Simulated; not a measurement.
# La3Mg3Tl3, a composed functional: a self-consistent calculation at fixed positions

Program: an electronic-structure code (development build), plane waves with its own PAW datasets. The cell is strained, with displaced atoms. It was generated, and needn't be a real material.

## Input

Lengths are in Å, energies in eV and positions fractional. Keys for the starting density, mixing and convergence are left out.

```yaml
crystal:
  lattice:
    - [8.120404, 0.033092, -0.040591]
    - [-4.031544, 6.676288, 0.028866]
    - [-0.024825, 0.006053, 4.877874]
  atoms:
    - { symbol: La, position: [0.434943, 0.013488, 0.005319] }
    - { symbol: La, position: [0.581968, 0.57277, 0.000813] }
    - { symbol: La, position: [0.999762, 0.428732, 0.013878] }
    - { symbol: Mg, position: [0.765451, 0.009259, 0.494789] }
    - { symbol: Mg, position: [0.245845, 0.25014, 0.490104] }
    - { symbol: Mg, position: [0.997016, 0.743221, 0.521373] }
    - { symbol: Tl, position: [0.992418, 0.988652, 0.988823] }
    - { symbol: Tl, position: [0.665112, 0.331248, 0.500653] }
    - { symbol: Tl, position: [0.335876, 0.66582, 0.485028] }
kpoints:
  mp_grid: { grid: [2, 2, 2], shift: [0, 0, 0] }
magnetization:
  spin_polarized: false
scf:
  occupations: { method: fermi_dirac }
hamiltonian:
  pseudopotentials: { kind: paw }
  xc:
    exchange: pbe
    correlation: pbe
    exx: { coeff: 0.412, omega: 0.281 }
basis:
  ecutwfc: 420
```

## Result

The hybrid ran on the mesh above. Its free energy and density were then corrected to a 3×3×4 mesh, by adding the change that a PBE run showed between the two meshes.

- Free energy: -58899.5521 eV per cell, -6544.3947 eV per atom (its zero depends on the PAW datasets)
- Valence electrons: 102
- k-points at the start of the run: 8
- Spin: not polarised

Electrons near each atom are the smooth valence density's integral over a sphere (radii in Å: La 1.40, Mg 1.40, Tl 1.40). The spheres may overlap, only waves up to 11 Å⁻¹ are summed, and the values aren't ionic charges.

| Atom | Electrons |
|---|---|
| La 1 | 8.08 |
| La 2 | 8.08 |
| La 3 | 8.08 |
| Mg 4 | 8.83 |
| Mg 5 | 8.83 |
| Mg 6 | 8.85 |
| Tl 7 | 11.42 |
| Tl 8 | 11.49 |
| Tl 9 | 11.45 |

Long-wave Fourier components of the smooth valence density, as its integral over the cell times exp(-iG·r), in electrons:

| h k l | d, Å | Re | Im |
|---|---|---|---|
| 1 0 0 | 6.968 | 3.01 | 1.56 |
| 1 -1 0 | 6.917 | 2.50 | -0.76 |
| 0 1 0 | 6.693 | 1.70 | -0.48 |
| 0 0 1 | 4.878 | -14.2 | -0.77 |
| 2 -1 0 | 4.060 | 13.2 | -4.52 |
| 1 0 -1 | 4.010 | 5.81 | -0.95 |
| 1 -1 -1 | 4.005 | 2.97 | -2.26 |
| 1 0 1 | 3.982 | 3.55 | 2.57 |
| 1 -1 1 | 3.968 | 7.42 | -0.07 |
| 0 1 1 | 3.947 | 4.47 | 1.86 |
| 0 1 -1 | 3.937 | 6.61 | -0.17 |
| 1 1 0 | 3.924 | 12.2 | 7.62 |
| 1 -2 0 | 3.897 | 11.9 | 5.33 |
| 2 0 0 | 3.484 | 3.60 | 1.54 |

This state isn't known to be the ground state.
